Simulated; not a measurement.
# Ca4Cl4F4, r2SCAN: a self-consistent calculation at fixed positions

Program: an electronic-structure code (development build), plane waves with its own PAW datasets. The cell is strained, with displaced atoms. It was generated, and needn't be a real material.

## Input

Lengths are in Å, energies in eV and positions fractional. Keys for the starting density, mixing and convergence are left out.

```yaml
crystal:
  lattice:
    - [7.815126, 0.002776, 0.112938]
    - [0.001388, 4.022702, 0.099585]
    - [4.006434, 0.175752, 7.224059]
  atoms:
    - { symbol: Ca, position: [0.992733, 0.227337, 0.185609] }
    - { symbol: Ca, position: [0.519885, 0.239112, 0.172394] }
    - { symbol: Ca, position: [0.485201, 0.667343, 0.792575] }
    - { symbol: Ca, position: [0.939017, 0.709599, 0.816182] }
    - { symbol: Cl, position: [0.343388, 0.218579, 0.595601] }
    - { symbol: Cl, position: [0.775683, 0.26393, 0.641473] }
    - { symbol: Cl, position: [0.198021, 0.694696, 0.35593] }
    - { symbol: Cl, position: [0.738139, 0.662237, 0.332799] }
    - { symbol: F, position: [0.395959, 0.202963, 0.007226] }
    - { symbol: F, position: [0.930857, 0.225525, 0.96021] }
    - { symbol: F, position: [0.104812, 0.718409, 0.009061] }
    - { symbol: F, position: [0.640165, 0.792912, 0.00133] }
kpoints:
  mp_grid: { grid: [3, 5, 3], shift: [0.0, 0.5, 0.5] }
magnetization:
  spin_polarized: false
scf:
  occupations: { method: cold, width: 0.0564 }
  lower_state_search: "off"
hamiltonian:
  pseudopotentials: { kind: paw }
  xc: r2scan
basis:
  ecutwfc: 500
```

## Result

- Free energy: -14887.9674 eV per cell, -1240.6640 eV per atom (its zero depends on the PAW datasets)
- Energy extrapolated to zero smearing: -14887.9674 eV per cell
- Valence electrons: 96
- k-points at the start of the run: 23
- Spin: not polarised

Electrons near each atom are the smooth valence density's integral over a sphere (radii in Å: Ca 1.40, Cl 1.28, F 0.96). The spheres may overlap, only waves up to 11 Å⁻¹ are summed, and the values aren't ionic charges.

| Atom | Electrons |
|---|---|
| Ca 1 | 8.51 |
| Ca 2 | 8.51 |
| Ca 3 | 8.31 |
| Ca 4 | 8.46 |
| Cl 5 | 6.22 |
| Cl 6 | 6.28 |
| Cl 7 | 6.24 |
| Cl 8 | 6.31 |
| F 9 | 6.77 |
| F 10 | 6.77 |
| F 11 | 6.74 |
| F 12 | 6.78 |

Long-wave Fourier components of the smooth valence density, as its integral over the cell times exp(-iG·r), in electrons:

| h k l | d, Å | Re | Im |
|---|---|---|---|
| 0 0 1 | 7.159 | 23.9 | -0.46 |
| 1 0 1 | 6.941 | 0.21 | 0.25 |
| 1 0 0 | 6.778 | 0.42 | 4.75 |
| 1 0 2 | 4.125 | -1.11 | 1.34 |
| 1 0 -1 | 4.023 | 5.36 | 3.50 |
| 0 1 0 | 4.019 | -4.18 | -1.96 |
| 2 0 1 | 3.906 | 10.2 | -0.07 |
| 0 1 1 | 3.580 | -4.49 | -1.52 |
| 0 0 2 | 3.579 | 2.92 | -0.73 |
| 1 1 1 | 3.514 | -2.36 | 2.68 |
| 1 -1 0 | 3.493 | 0.39 | -4.01 |
| 2 0 2 | 3.470 | -6.38 | -6.21 |
| 1 -1 1 | 3.443 | -0.50 | 4.63 |
| 0 1 -1 | 3.433 | 11.9 | 2.62 |

This state isn't known to be the ground state.
